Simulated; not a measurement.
# Os4Ti4, PBE with spin-orbit coupling: a self-consistent calculation at fixed positions

Program: an electronic-structure code (development build), plane waves with its own PAW datasets. The cell is strained, with displaced atoms. It was generated, and needn't be a real material.

## Input

Lengths are in Å, energies in eV and positions fractional. Keys for the starting density, mixing and convergence are left out.

```yaml
crystal:
  lattice:
    - [3.09272, -0.073853, -3.134485]
    - [-0.108011, 6.153253, 0.039694]
    - [3.110115, -0.034158, 3.15188]
  atoms:
    - { symbol: Os, position: [0.049554, 0.967411, 0.955523] }
    - { symbol: Os, position: [0.977903, 0.483134, 0.078692] }
    - { symbol: Os, position: [0.54397, 0.059877, 0.424379] }
    - { symbol: Os, position: [0.454146, 0.487206, 0.548728] }
    - { symbol: Ti, position: [0.013122, 0.275899, 0.511287] }
    - { symbol: Ti, position: [0.996995, 0.742604, 0.501017] }
    - { symbol: Ti, position: [0.52039, 0.202759, 0.952505] }
    - { symbol: Ti, position: [0.5409, 0.759613, 0.9825] }
kpoints:
  mp_grid: { grid: [4, 3, 4], shift: [0.0, 0.0, 0.5] }
magnetization:
  noncollinear: true
  spin_orbit: true
scf:
  occupations: { method: fermi_dirac }
hamiltonian:
  pseudopotentials: { kind: paw_fr }
  xc: pbe
basis:
  ecutwfc: 420
```

## Result

- Free energy: -55654.7263 eV per cell, -6956.8408 eV per atom (its zero depends on the PAW datasets)
- Energy extrapolated to zero smearing: -55654.6434 eV per cell
- Valence electrons: 112
- k-points at the start of the run: 24
- Spin: spinor wavefunctions, with every site's spin moment under 0.01 μB

Electrons near each atom are the smooth valence density's integral over a sphere (radii in Å: Os 1.40, Ti 1.40). The spheres may overlap, only waves up to 11 Å⁻¹ are summed, and the values aren't ionic charges.

| Atom | Electrons |
|---|---|
| Os 1 | 15.06 |
| Os 2 | 15.01 |
| Os 3 | 15.16 |
| Os 4 | 15.08 |
| Ti 5 | 11.79 |
| Ti 6 | 11.36 |
| Ti 7 | 11.73 |
| Ti 8 | 11.31 |

Long-wave Fourier components of the smooth valence density, as its integral over the cell times exp(-iG·r), in electrons:

| h k l | d, Å | Re | Im |
|---|---|---|---|
| 0 1 0 | 6.150 | 0.35 | -4.31 |
| 0 0 1 | 4.427 | -0.48 | 0.17 |
| 1 0 0 | 4.401 | 0.62 | 0.78 |
| 1 -1 0 | 3.638 | -4.37 | -4.00 |
| 0 1 -1 | 3.620 | 7.41 | 5.15 |
| 0 1 1 | 3.566 | 5.84 | 6.80 |
| 1 1 0 | 3.523 | -4.80 | 7.10 |
| 1 0 -1 | 3.143 | 1.14 | 4.98 |
| 1 0 1 | 3.100 | 7.10 | -1.00 |
| 0 2 0 | 3.075 | 5.53 | -0.80 |
| 1 -1 -1 | 2.813 | -2.15 | -16.4 |
| 1 -1 1 | 2.808 | -0.60 | 7.22 |
| 1 1 -1 | 2.784 | -1.58 | -21.3 |
| 1 1 1 | 2.730 | -1.87 | 0.70 |

This state isn't known to be the ground state.
